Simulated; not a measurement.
# Sr2O3Ni, r2SCAN: a self-consistent calculation at fixed positions

Program: an electronic-structure code (development build), plane waves with its own PAW datasets. The cell is a known structure type with other elements put in, at an estimated volume. It was generated, and needn't be a real material.

## Input

Lengths are in Å, energies in eV and positions fractional. Keys for the starting density, mixing and convergence are left out.

```yaml
crystal:
  lattice:
    - [2.501006, 2.562389, 0.0]
    - [2.501006, -2.562389, 0.0]
    - [1.582797, 0.0, -11.191346]
  atoms:
    - { symbol: Sr, position: [0.433, 0.433, 0.728] }
    - { symbol: Sr, position: [0.567, 0.567, 0.272] }
    - { symbol: O, position: [0.0, 0.0, 0.657] }
    - { symbol: O, position: [0.0, 0.0, 0.343] }
    - { symbol: Ni, position: [0.0, 0.0, 0.5] }
    - { symbol: O, position: [0.5, 0.5, 0.5] }
kpoints:
  mp_grid: { grid: [5, 5, 2], shift: [0.5, 0.5, 0.0] }
magnetization:
  spin_polarized: false
scf:
  occupations: { method: fermi_dirac, width: 0.0681 }
  lower_state_search: "off"
hamiltonian:
  pseudopotentials: { kind: paw }
  xc: r2scan
basis:
  ecutwfc: 500
```

## Result

- Free energy: -14663.0331 eV per cell, -2443.8389 eV per atom (its zero depends on the PAW datasets)
- Energy extrapolated to zero smearing: -14663.0076 eV per cell
- Valence electrons: 56
- k-points at the start of the run: 18
- Spin: not polarised

Electrons near each atom are the smooth valence density's integral over a sphere (radii in Å: Sr 1.40, O 0.95, Ni 1.38). The spheres may overlap, only waves up to 11 Å⁻¹ are summed, and the values aren't ionic charges.

| Atom | Electrons |
|---|---|
| Sr 1 | 8.04 |
| Sr 2 | 8.04 |
| O 3 | 5.71 |
| O 4 | 5.71 |
| Ni 5 | 17.95 |
| O 6 | 5.45 |

Long-wave Fourier components of the smooth valence density, as its integral over the cell times exp(-iG·r), in electrons:

| h k l | d, Å | Re | Im |
|---|---|---|---|
| 0 0 1 | 11.191 | -32.7 | 0.00 |
| 0 0 2 | 5.596 | 3.02 | 0.00 |
| 0 0 3 | 3.730 | -4.58 | 0.00 |
| 0 1 0 | 3.561 | 9.44 | 0.00 |
| 1 0 0 | 3.561 | 9.44 | 0.00 |
| 0 1 1 | 3.497 | -9.11 | 0.00 |
| 1 0 1 | 3.497 | -9.11 | 0.00 |
| 0 1 -1 | 3.299 | -17.4 | 0.00 |
| 1 0 -1 | 3.299 | -17.4 | 0.00 |
| 0 1 2 | 3.152 | 12.9 | 0.00 |
| 1 0 2 | 3.152 | 12.9 | 0.00 |
| 0 1 -2 | 2.876 | 14.1 | 0.00 |
| 1 0 -2 | 2.876 | 14.1 | 0.00 |
| 0 0 4 | 2.798 | 18.8 | 0.00 |

This state isn't known to be the ground state.
